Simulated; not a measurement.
# Bi2H2O2, a composed functional: a self-consistent calculation at fixed positions

Program: an electronic-structure code (development build), plane waves with its own PAW datasets. The cell is a known structure type with other elements put in, at an estimated volume. It was generated, and needn't be a real material.

## Input

Lengths are in Å, energies in eV and positions fractional. Keys for the starting density, mixing and convergence are left out.

```yaml
crystal:
  lattice:
    - [3.610288, 0.0, 0.0]
    - [0.0, 3.610288, 0.0]
    - [0.0, 0.0, 5.992156]
  atoms:
    - { symbol: Bi, position: [0.0, 0.5, 0.2077] }
    - { symbol: Bi, position: [0.5, 0.0, 0.7923] }
    - { symbol: H, position: [0.0, 0.5, 0.6524] }
    - { symbol: H, position: [0.5, 0.0, 0.3476] }
    - { symbol: O, position: [0.0, 0.0, 0.0] }
    - { symbol: O, position: [0.5, 0.5, 0.0] }
kpoints:
  mp_grid: { grid: [5, 5, 3], shift: [0.5, 0.5, 0.0] }
magnetization:
  spin_polarized: false
scf:
  occupations: { method: gaussian, width: 0.0688 }
  lower_state_search: "off"
hamiltonian:
  pseudopotentials: { kind: paw }
  xc:
    exchange: { pbe: { weight: 1.0, kappa: 0.626, mu: 0.2039 } }
    correlation: { pbe: { weight: 1.0, beta: 0.085 } }
total_charge: 1
basis:
  ecutwfc: 420
```

## Result

- Free energy: -25868.2610 eV per cell, -4311.3768 eV per atom (its zero depends on the PAW datasets)
- Energy extrapolated to zero smearing: -25868.2591 eV per cell
- Valence electrons: 43
- k-points at the start of the run: 12
- Spin: not polarised

Electrons near each atom are the smooth valence density's integral over a sphere (radii in Å: Bi 1.40, H 0.66, O 0.95). The spheres may overlap, only waves up to 11 Å⁻¹ are summed, and the values aren't ionic charges.

| Atom | Electrons |
|---|---|
| Bi 1 | 12.69 |
| Bi 2 | 12.69 |
| H 3 | 0.53 |
| H 4 | 0.53 |
| O 5 | 5.73 |
| O 6 | 5.73 |

Long-wave Fourier components of the smooth valence density, as its integral over the cell times exp(-iG·r), in electrons:

| h k l | d, Å | Re | Im |
|---|---|---|---|
| 0 0 1 | 5.992 | 16.5 | 0.00 |
| 0 1 1 | 3.092 | 0.00 | 14.4 |
| 0 1 -1 | 3.092 | 0.00 | -14.4 |
| 1 0 1 | 3.092 | 0.00 | -14.4 |
| 1 0 -1 | 3.092 | 0.00 | 14.4 |
| 0 0 2 | 2.996 | -5.03 | 0.00 |
| 1 1 0 | 2.553 | -6.24 | 0.00 |
| 1 -1 0 | 2.553 | -6.24 | 0.00 |
| 1 1 1 | 2.349 | 4.99 | 0.00 |
| 1 1 -1 | 2.349 | 4.99 | 0.00 |
| 1 -1 1 | 2.349 | 4.99 | 0.00 |
| 1 -1 -1 | 2.349 | 4.99 | 0.00 |
| 0 1 2 | 2.306 | 0.00 | 6.57 |
| 0 1 -2 | 2.306 | 0.00 | -6.57 |

This state isn't known to be the ground state.
